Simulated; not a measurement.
# Pb2NdCo2, PBE: a self-consistent calculation at fixed positions

Program: an electronic-structure code (development build), plane waves with its own PAW datasets. The cell is a crystal's, with a point defect. It was generated, and needn't be a real material.

## Input

Lengths are in Å, energies in eV and positions fractional. Keys for the starting density, mixing and convergence are left out.

```yaml
crystal:
  lattice:
    - [0.006007, 4.685838, 0.006514]
    - [4.673315, 0.006007, 0.049434]
    - [2.283129, 2.338473, -5.240363]
  atoms:
    - { symbol: Pb, position: [0.319137, 0.446118, 0.236105] }
    - { symbol: Pb, position: [0.643338, 0.655965, 0.710497] }
    - { symbol: Nd, position: [0.939476, 0.907145, 0.061089] }
    - { symbol: Co, position: [0.689195, 0.174545, 0.516313] }
    - { symbol: Co, position: [0.268473, 0.72082, 0.547245] }
kpoints:
  mp_grid: { grid: [4, 4, 4], shift: [0.0, 0.5, 0.5] }
magnetization:
  spin_polarized: false
scf:
  occupations: { method: fermi_dirac }
  lower_state_search: "off"
hamiltonian:
  pseudopotentials: { kind: paw }
  xc: pbe
basis:
  ecutwfc: 420
```

## Result

- Free energy: -41391.8326 eV per cell, -8278.3665 eV per atom (its zero depends on the PAW datasets)
- Energy extrapolated to zero smearing: -41391.4327 eV per cell
- Valence electrons: 76
- k-points at the start of the run: 32
- Spin: not polarised

Electrons near each atom are the smooth valence density's integral over a sphere (radii in Å: Pb 1.40, Nd 1.40, Co 1.39). The spheres may overlap, only waves up to 11 Å⁻¹ are summed, and the values aren't ionic charges.

| Atom | Electrons |
|---|---|
| Pb 1 | 12.23 |
| Pb 2 | 12.47 |
| Nd 3 | 11.48 |
| Co 4 | 16.60 |
| Co 5 | 16.61 |

Long-wave Fourier components of the smooth valence density, as its integral over the cell times exp(-iG·r), in electrons:

| h k l | d, Å | Re | Im |
|---|---|---|---|
| 0 0 1 | 5.267 | -21.9 | 1.78 |
| 0 1 0 | 4.305 | -3.37 | 11.5 |
| 1 0 0 | 4.286 | -8.99 | 1.24 |
| 1 0 1 | 4.277 | 3.63 | -5.25 |
| 0 1 1 | 4.238 | -8.75 | 2.60 |
| 1 1 1 | 3.313 | 0.03 | -2.59 |
| 1 -1 0 | 3.304 | -4.76 | 10.2 |
| 0 1 -1 | 2.836 | 10.7 | -0.04 |
| 1 1 0 | 2.826 | 22.1 | 15.3 |
| 1 -1 1 | 2.816 | 30.2 | -10.4 |
| 1 0 -1 | 2.814 | 20.2 | 4.74 |
| 1 0 2 | 2.806 | 3.55 | 4.45 |
| 1 1 2 | 2.783 | 25.1 | 2.33 |
| 1 -1 -1 | 2.783 | 24.3 | -0.53 |

This state isn't known to be the ground state.
